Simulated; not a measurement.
# Sn2Zn2Te4, r2SCAN: a self-consistent calculation at fixed positions

Program: an electronic-structure code (development build), plane waves with its own PAW datasets. The cell is a known structure type with other elements put in, at an estimated volume. It was generated, and needn't be a real material.

## Input

Lengths are in Å, energies in eV and positions fractional. Keys for the starting density, mixing and convergence are left out.

```yaml
crystal:
  lattice:
    - [0.0, 6.407866, 0.0]
    - [6.407866, 0.0, 0.0]
    - [3.203933, 3.203933, -6.020096]
  atoms:
    - { symbol: Sn, position: [0.5, 0.5, 0.0] }
    - { symbol: Sn, position: [0.25, 0.75, 0.5] }
    - { symbol: Zn, position: [0.0, 0.0, 0.0] }
    - { symbol: Zn, position: [0.75, 0.25, 0.5] }
    - { symbol: Te, position: [0.375, 0.385, 0.75] }
    - { symbol: Te, position: [0.615, 0.125, 0.25] }
    - { symbol: Te, position: [0.875, 0.865, 0.75] }
    - { symbol: Te, position: [0.135, 0.625, 0.25] }
kpoints:
  mp_grid: { grid: [3, 3, 3], shift: [0.0, 0.0, 0.5] }
magnetization:
  spin_polarized: false
scf:
  occupations: { method: fermi_dirac, width: 0.06 }
  lower_state_search: "off"
hamiltonian:
  pseudopotentials: { kind: paw }
  xc: r2scan
basis:
  ecutwfc: 500
```

## Result

- Free energy: -46705.6896 eV per cell, -5838.2112 eV per atom (its zero depends on the PAW datasets)
- Energy extrapolated to zero smearing: -46705.6613 eV per cell
- Valence electrons: 116
- k-points at the start of the run: 6
- Spin: not polarised

Electrons near each atom are the smooth valence density's integral over a sphere (radii in Å: Sn 1.40, Zn 1.40, Te 1.40). The spheres may overlap, only waves up to 11 Å⁻¹ are summed, and the values aren't ionic charges.

| Atom | Electrons |
|---|---|
| Sn 1 | 12.48 |
| Sn 2 | 12.48 |
| Zn 3 | 11.07 |
| Zn 4 | 11.07 |
| Te 5 | 14.24 |
| Te 6 | 14.24 |
| Te 7 | 14.24 |
| Te 8 | 14.24 |

Long-wave Fourier components of the smooth valence density, as its integral over the cell times exp(-iG·r), in electrons:

| h k l | d, Å | Re | Im |
|---|---|---|---|
| 0 1 0 | 5.657 | -2.20 | 2.20 |
| 1 0 0 | 5.657 | -2.20 | -2.20 |
| 0 1 1 | 5.657 | -2.20 | -2.20 |
| 1 0 1 | 5.657 | -2.20 | 2.20 |
| 1 1 0 | 3.620 | 37.1 | 43.4 |
| 1 1 2 | 3.620 | 37.1 | -43.4 |
| 1 -1 1 | 3.620 | 37.1 | 43.4 |
| 1 -1 -1 | 3.620 | 37.1 | -43.4 |
| 0 1 -1 | 3.401 | 0.87 | 0.87 |
| 1 0 -1 | 3.401 | 0.87 | -0.87 |
| 0 1 2 | 3.401 | 0.87 | -0.87 |
| 1 0 2 | 3.401 | 0.87 | 0.87 |
| 0 2 1 | 3.204 | -4.92 | 0.00 |
| 2 0 1 | 3.204 | -4.92 | 0.00 |

This state isn't known to be the ground state.
